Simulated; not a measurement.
# Sr4Zn4As6, PBE: a self-consistent calculation at fixed positions

Program: an electronic-structure code (development build), plane waves with its own PAW datasets. The cell is disordered. It was generated, and needn't be a real material.

## Input

Lengths are in Å, energies in eV and positions fractional. Keys for the starting density, mixing and convergence are left out.

```yaml
crystal:
  lattice:
    - [6.554754, -0.679628, -0.105321]
    - [0.950137, 7.160101, 0.122297]
    - [-0.598305, 0.552558, 7.100941]
  atoms:
    - { symbol: Sr, position: [0.618768, 0.169795, 0.517662] }
    - { symbol: Sr, position: [0.829371, 0.372339, 0.127883] }
    - { symbol: Sr, position: [0.151704, 0.948609, 0.527248] }
    - { symbol: Sr, position: [0.710348, 0.704757, 0.432395] }
    - { symbol: Zn, position: [0.250644, 0.169661, 0.168126] }
    - { symbol: Zn, position: [0.163476, 0.521067, 0.898873] }
    - { symbol: Zn, position: [0.396595, 0.492843, 0.212094] }
    - { symbol: Zn, position: [0.725671, 0.025021, 0.933393] }
    - { symbol: As, position: [0.259997, 0.850936, 0.028486] }
    - { symbol: As, position: [0.838272, 0.710466, 0.849479] }
    - { symbol: As, position: [0.027782, 0.205813, 0.811477] }
    - { symbol: As, position: [0.439556, 0.276465, 0.868663] }
    - { symbol: As, position: [0.284944, 0.464763, 0.550635] }
    - { symbol: As, position: [0.458784, 0.691345, 0.773037] }
kpoints:
  mp_grid: { grid: [3, 3, 3], shift: [0.0, 0.5, 0.5] }
magnetization:
  spin_polarized: false
scf:
  occupations: { method: fermi_dirac }
  lower_state_search: "off"
hamiltonian:
  pseudopotentials: { kind: paw }
  xc: pbe
basis:
  ecutwfc: 420
```

## Result

- Free energy: -56589.9232 eV per cell, -4042.1374 eV per atom (its zero depends on the PAW datasets)
- Energy extrapolated to zero smearing: -56589.8094 eV per cell
- Valence electrons: 178
- k-points at the start of the run: 14
- Spin: not polarised

Electrons near each atom are the smooth valence density's integral over a sphere (radii in Å: Sr 1.40, Zn 1.40, As 1.40). The spheres may overlap, only waves up to 11 Å⁻¹ are summed, and the values aren't ionic charges.

| Atom | Electrons |
|---|---|
| Sr 1 | 8.14 |
| Sr 2 | 8.16 |
| Sr 3 | 8.08 |
| Sr 4 | 8.09 |
| Zn 5 | 11.30 |
| Zn 6 | 11.53 |
| Zn 7 | 11.32 |
| Zn 8 | 11.25 |
| As 9 | 13.85 |
| As 10 | 14.15 |
| As 11 | 14.07 |
| As 12 | 14.11 |
| As 13 | 14.03 |
| As 14 | 14.15 |

Long-wave Fourier components of the smooth valence density, as its integral over the cell times exp(-iG·r), in electrons:

| h k l | d, Å | Re | Im |
|---|---|---|---|
| 0 1 0 | 7.194 | -14.1 | -5.81 |
| 0 0 1 | 7.080 | 34.1 | 33.2 |
| 1 0 0 | 6.548 | -13.2 | -28.5 |
| 0 1 1 | 5.278 | -1.73 | -3.14 |
| 1 0 -1 | 5.094 | 11.6 | -8.72 |
| 1 1 0 | 4.936 | 2.00 | 11.6 |
| 0 1 -1 | 4.842 | 13.7 | -1.19 |
| 1 -1 0 | 4.755 | 20.5 | 16.2 |
| 1 0 1 | 4.564 | 1.65 | 0.65 |
| 1 -1 -1 | 4.223 | 7.81 | -4.41 |
| 1 1 -1 | 4.095 | 5.18 | 1.90 |
| 1 1 1 | 4.004 | -12.4 | -7.97 |
| 1 -1 1 | 3.719 | -28.1 | -0.68 |
| 0 2 0 | 3.597 | -12.9 | -10.7 |

This state isn't known to be the ground state.
